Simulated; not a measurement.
# SnNiTh, a composed functional: a self-consistent calculation at fixed positions

Program: an electronic-structure code (development build), plane waves with its own PAW datasets. The cell is strained, with displaced atoms. It was generated, and needn't be a real material.

## Input

Lengths are in Å, energies in eV and positions fractional. Keys for the starting density, mixing and convergence are left out.

```yaml
crystal:
  lattice:
    - [-0.02981, 3.341381, 3.364179]
    - [3.335928, 0.041559, 3.292809]
    - [3.400072, 3.334155, -0.022584]
  atoms:
    - { symbol: Sn, position: [0.003648, 0.975308, 0.976883] }
    - { symbol: Ni, position: [0.226699, 0.248664, 0.2418] }
    - { symbol: Th, position: [0.494858, 0.505651, 0.511868] }
kpoints:
  mp_grid: { grid: [5, 5, 5], shift: [0.5, 0.5, 0.0] }
magnetization:
  spin_polarized: false
scf:
  occupations: { method: fermi_dirac }
  lower_state_search: "off"
hamiltonian:
  pseudopotentials: { kind: paw }
  xc: { exchange: { slater: 0.48, pbe: 0.52 }, correlation: lyp }
basis:
  ecutwfc: 420
```

## Result

- Free energy: -24709.4020 eV per cell, -8236.4673 eV per atom (its zero depends on the PAW datasets)
- Energy extrapolated to zero smearing: -24709.3953 eV per cell
- Valence electrons: 44
- k-points at the start of the run: 63
- Spin: not polarised

Electrons near each atom are the smooth valence density's integral over a sphere (radii in Å: Sn 1.40, Ni 1.38, Th 1.40). The spheres may overlap, only waves up to 11 Å⁻¹ are summed, and the values aren't ionic charges.

| Atom | Electrons |
|---|---|
| Sn 1 | 12.38 |
| Ni 2 | 17.69 |
| Th 3 | 8.52 |

Long-wave Fourier components of the smooth valence density, as its integral over the cell times exp(-iG·r), in electrons:

| h k l | d, Å | Re | Im |
|---|---|---|---|
| 1 0 0 | 3.905 | 6.30 | -15.5 |
| 0 0 1 | 3.893 | 4.80 | -13.3 |
| 1 1 1 | 3.860 | 0.60 | 18.0 |
| 0 1 0 | 3.796 | 4.15 | -13.4 |
| 0 1 1 | 3.382 | -1.07 | 1.27 |
| 1 1 0 | 3.338 | -0.68 | -1.06 |
| 1 0 1 | 3.317 | -0.63 | -1.92 |
| 1 0 -1 | 2.410 | 20.5 | 0.28 |
| 1 1 2 | 2.381 | 19.4 | 5.36 |
| 2 1 1 | 2.371 | 19.4 | 5.62 |
| 1 -1 0 | 2.356 | 19.9 | 0.64 |
| 1 2 1 | 2.343 | 19.2 | 4.94 |
| 0 1 -1 | 2.336 | 20.0 | -0.36 |
| 0 1 2 | 2.052 | 2.46 | 13.0 |

This state isn't known to be the ground state.
